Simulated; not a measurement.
# BaLiF3, r2SCAN: a self-consistent calculation at fixed positions

Program: an electronic-structure code (development build), plane waves with its own PAW datasets. The cell is a known structure type with other elements put in, then strained and with its atoms displaced. It was generated, and needn't be a real material.

## Input

Lengths are in Å, energies in eV and positions fractional. Keys for the starting density, mixing and convergence are left out.

```yaml
crystal:
  lattice:
    - [3.837111, 0.030733, 0.000391]
    - [0.030733, 4.157597, 0.030592]
    - [0.000391, 0.030592, 3.862815]
  atoms:
    - { symbol: Ba, position: [0.528069, 0.508114, 0.502874] }
    - { symbol: Li, position: [0.048218, 0.994737, 0.991071] }
    - { symbol: F, position: [0.478719, 0.996299, 0.972055] }
    - { symbol: F, position: [0.004768, 0.510874, 0.995729] }
    - { symbol: F, position: [0.001026, 0.025856, 0.524885] }
kpoints:
  mp_grid: { grid: [5, 4, 5], shift: [0.0, 0.5, 0.0] }
magnetization:
  spin_polarized: false
scf:
  occupations: { method: fermi_dirac }
  lower_state_search: "off"
hamiltonian:
  pseudopotentials: { kind: paw }
  xc: r2scan
basis:
  ecutwfc: 500
```

## Result

- Free energy: -8608.7679 eV per cell, -1721.7536 eV per atom (its zero depends on the PAW datasets)
- Energy extrapolated to zero smearing: -8608.7679 eV per cell
- Valence electrons: 34
- k-points at the start of the run: 50
- Spin: not polarised

Electrons near each atom are the smooth valence density's integral over a sphere (radii in Å: Ba 1.40, Li 1.40, F 0.96). The spheres may overlap, only waves up to 11 Å⁻¹ are summed, and the values aren't ionic charges.

| Atom | Electrons |
|---|---|
| Ba 1 | 7.35 |
| Li 2 | 4.68 |
| F 3 | 6.78 |
| F 4 | 6.76 |
| F 5 | 6.77 |

Long-wave Fourier components of the smooth valence density, as its integral over the cell times exp(-iG·r), in electrons:

| h k l | d, Å | Re | Im |
|---|---|---|---|
| 0 1 0 | 4.157 | 3.05 | -0.09 |
| 0 0 1 | 3.862 | 3.27 | 2.42 |
| 1 0 0 | 3.837 | 3.34 | -0.82 |
| 0 1 1 | 2.851 | -0.28 | 2.96 |
| 1 1 0 | 2.841 | -0.60 | -2.43 |
| 0 1 -1 | 2.808 | -0.54 | -0.42 |
| 1 -1 0 | 2.798 | -0.68 | -0.94 |
| 1 0 1 | 2.722 | -0.43 | -1.75 |
| 1 0 -1 | 2.722 | -0.74 | -1.96 |
| 1 1 1 | 2.300 | -13.5 | 0.37 |
| 1 1 -1 | 2.277 | -13.9 | 0.53 |
| 1 -1 -1 | 2.277 | -13.8 | -1.63 |
| 1 -1 1 | 2.255 | -13.5 | -1.81 |
| 0 2 0 | 2.078 | 15.0 | -1.73 |

This state isn't known to be the ground state.
